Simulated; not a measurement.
# Ni6Si6Ca3, r2SCAN: a self-consistent calculation at fixed positions

Program: an electronic-structure code (development build), plane waves with its own PAW datasets. The cell is a slab in vacuum. It was generated, and needn't be a real material.

## Input

Lengths are in Å, energies in eV and positions fractional. Keys for the starting density, mixing and convergence are left out.

```yaml
crystal:
  lattice:
    - [5.571788, 0.0, 0.0]
    - [-1.405465, -3.706276, 0.0]
    - [0.0, 0.0, 22.613791]
  atoms:
    - { symbol: Ni, position: [0.55342, 0.299344, 0.016625] }
    - { symbol: Ni, position: [0.795315, 0.403182, 0.181475] }
    - { symbol: Ni, position: [0.039782, 0.543179, 0.339621] }
    - { symbol: Ni, position: [0.652865, 0.829125, 0.09899] }
    - { symbol: Ni, position: [0.942294, 0.951286, 0.261824] }
    - { symbol: Ni, position: [0.199465, 0.131491, 0.419999] }
    - { symbol: Si, position: [0.339514, 0.636647, 0.03919] }
    - { symbol: Si, position: [0.596047, 0.822441, 0.202245] }
    - { symbol: Si, position: [0.850135, 0.933599, 0.364058] }
    - { symbol: Si, position: [0.885255, 0.443158, 0.082036] }
    - { symbol: Si, position: [0.138662, 0.553086, 0.243735] }
    - { symbol: Si, position: [0.389911, 0.676641, 0.402558] }
    - { symbol: Ca, position: [0.228068, 0.106711, 0.140895] }
    - { symbol: Ca, position: [0.510078, 0.293693, 0.293975] }
    - { symbol: Ca, position: [0.765053, 0.403119, 0.46019] }
kpoints:
  mp_grid: { grid: [4, 5, 1], shift: [0.0, 0.0, 0.0] }
magnetization:
  spin_polarized: false
scf:
  occupations: { method: fermi_dirac }
  lower_state_search: "off"
hamiltonian:
  pseudopotentials: { kind: paw }
  xc: r2scan
basis:
  ecutwfc: 500
```

## Result

- Free energy: -44375.7111 eV per cell, -2958.3807 eV per atom (its zero depends on the PAW datasets)
- Energy extrapolated to zero smearing: -44375.5794 eV per cell
- Valence electrons: 162
- k-points at the start of the run: 11
- Spin: not polarised

Electrons near each atom are the smooth valence density's integral over a sphere (radii in Å: Ni 1.38, Si 1.40, Ca 1.40). The spheres may overlap, only waves up to 11 Å⁻¹ are summed, and the values aren't ionic charges.

| Atom | Electrons |
|---|---|
| Ni 1 | 17.62 |
| Ni 2 | 18.06 |
| Ni 3 | 18.09 |
| Ni 4 | 17.99 |
| Ni 5 | 18.09 |
| Ni 6 | 17.93 |
| Si 7 | 3.60 |
| Si 8 | 3.74 |
| Si 9 | 3.75 |
| Si 10 | 3.53 |
| Si 11 | 3.80 |
| Si 12 | 3.66 |
| Ca 13 | 8.55 |
| Ca 14 | 8.60 |
| Ca 15 | 8.43 |

Long-wave Fourier components of the smooth valence density, as its integral over the cell times exp(-iG·r), in electrons:

| h k l | d, Å | Re | Im |
|---|---|---|---|
| 0 0 1 | 22.614 | 10.0 | -106 |
| 0 0 2 | 11.307 | -6.65 | -0.09 |
| 0 0 3 | 7.538 | 10.0 | -28.9 |
| 0 0 4 | 5.653 | -2.58 | -0.93 |
| 1 0 0 | 5.210 | 9.54 | 20.2 |
| 1 0 1 | 5.077 | -18.0 | 3.47 |
| 1 0 -1 | 5.077 | -46.4 | 46.8 |
| 1 0 2 | 4.732 | -3.45 | 17.5 |
| 1 0 -2 | 4.732 | -63.4 | -30.3 |
| 0 0 5 | 4.523 | 6.35 | -14.2 |
| 1 0 3 | 4.286 | -12.0 | 2.26 |
| 1 0 -3 | 4.286 | 5.68 | -30.7 |
| 1 0 4 | 3.831 | -4.17 | 21.0 |
| 1 0 -4 | 3.831 | -12.9 | 4.67 |

This state isn't known to be the ground state.
